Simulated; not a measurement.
# Nb4O4Cu2, r2SCAN: a self-consistent calculation at fixed positions

Program: an electronic-structure code (development build), plane waves with its own PAW datasets. The cell is a known structure type with other elements put in, at an estimated volume. It was generated, and needn't be a real material.

## Input

Lengths are in Å, energies in eV and positions fractional. Keys for the starting density, mixing and convergence are left out.

```yaml
crystal:
  lattice:
    - [2.8165362, 0.0, 0.0]
    - [-2.8165362, 4.87838797, 0.0]
    - [-1.4082681, 0.81306433, 7.75967296]
  atoms:
    - { symbol: Nb, position: [0.2137, 0.39315, 0.6411] }
    - { symbol: Nb, position: [0.2137, 0.89315, 0.6411] }
    - { symbol: Nb, position: [0.7863, 0.10685, 0.3589] }
    - { symbol: Nb, position: [0.7863, 0.60685, 0.3589] }
    - { symbol: O, position: [0.3762, 0.3119, 0.1286] }
    - { symbol: O, position: [0.3762, 0.8119, 0.1286] }
    - { symbol: O, position: [0.6238, 0.1881, 0.8714] }
    - { symbol: O, position: [0.6238, 0.6881, 0.8714] }
    - { symbol: Cu, position: [0.0, 0.0, 0.0] }
    - { symbol: Cu, position: [0.0, 0.5, 0.0] }
kpoints:
  mp_grid: { grid: [7, 4, 3], shift: [0.0, 0.0, 0.5] }
magnetization:
  spin_polarized: true
scf:
  occupations: { method: cold, width: 0.0152 }
hamiltonian:
  pseudopotentials: { kind: paw }
  xc: r2scan
basis:
  ecutwfc: 500
```

## Result

- Free energy: -33785.3339 eV per cell, -3378.5334 eV per atom (its zero depends on the PAW datasets)
- Energy extrapolated to zero smearing: -33785.3340 eV per cell
- Valence electrons: 114
- k-points at the start of the run: 43
- Spin: collinear
- Total spin moment of the cell: about 2.0 μB

Electrons near each atom are the smooth valence density's integral over a sphere (radii in Å: Nb 1.40, O 0.95, Cu 1.40). The spheres may overlap, only waves up to 11 Å⁻¹ are summed, and the values aren't ionic charges. The spin moments are the program's own, from other spheres that don't overlap.

| Atom | Electrons | Spin moment, μB |
|---|---|---|
| Nb 1 | 11.72 | 0.01 |
| Nb 2 | 11.72 | 0.01 |
| Nb 3 | 11.72 | 0.01 |
| Nb 4 | 11.72 | 0.01 |
| O 5 | 5.80 | 0.16 |
| O 6 | 5.80 | 0.16 |
| O 7 | 5.80 | 0.16 |
| O 8 | 5.80 | 0.16 |
| Cu 9 | 20.09 | 0.62 |
| Cu 10 | 20.09 | 0.62 |

Long-wave Fourier components of the smooth valence density, as its integral over the cell times exp(-iG·r), in electrons:

| h k l | d, Å | Re | Im |
|---|---|---|---|
| 0 0 1 | 7.760 | 22.5 | 0.00 |
| 0 0 2 | 3.880 | 24.6 | 0.00 |
| 0 0 3 | 2.587 | 34.9 | 0.00 |
| 0 2 0 | 2.426 | 20.0 | 0.00 |
| 1 0 0 | 2.426 | 20.0 | 0.00 |
| 1 -2 -1 | 2.426 | 20.0 | 0.00 |
| 0 2 1 | 2.387 | 7.92 | 0.00 |
| 1 0 -1 | 2.387 | 7.93 | 0.00 |
| 1 -2 0 | 2.387 | 7.92 | 0.00 |
| 0 2 -1 | 2.250 | 21.9 | 0.00 |
| 1 -2 -2 | 2.250 | 21.9 | 0.00 |
| 1 0 1 | 2.250 | 21.9 | 0.00 |
| 0 2 2 | 2.161 | 49.4 | 0.00 |
| 1 0 -2 | 2.161 | 49.4 | 0.00 |

This state isn't known to be the ground state.
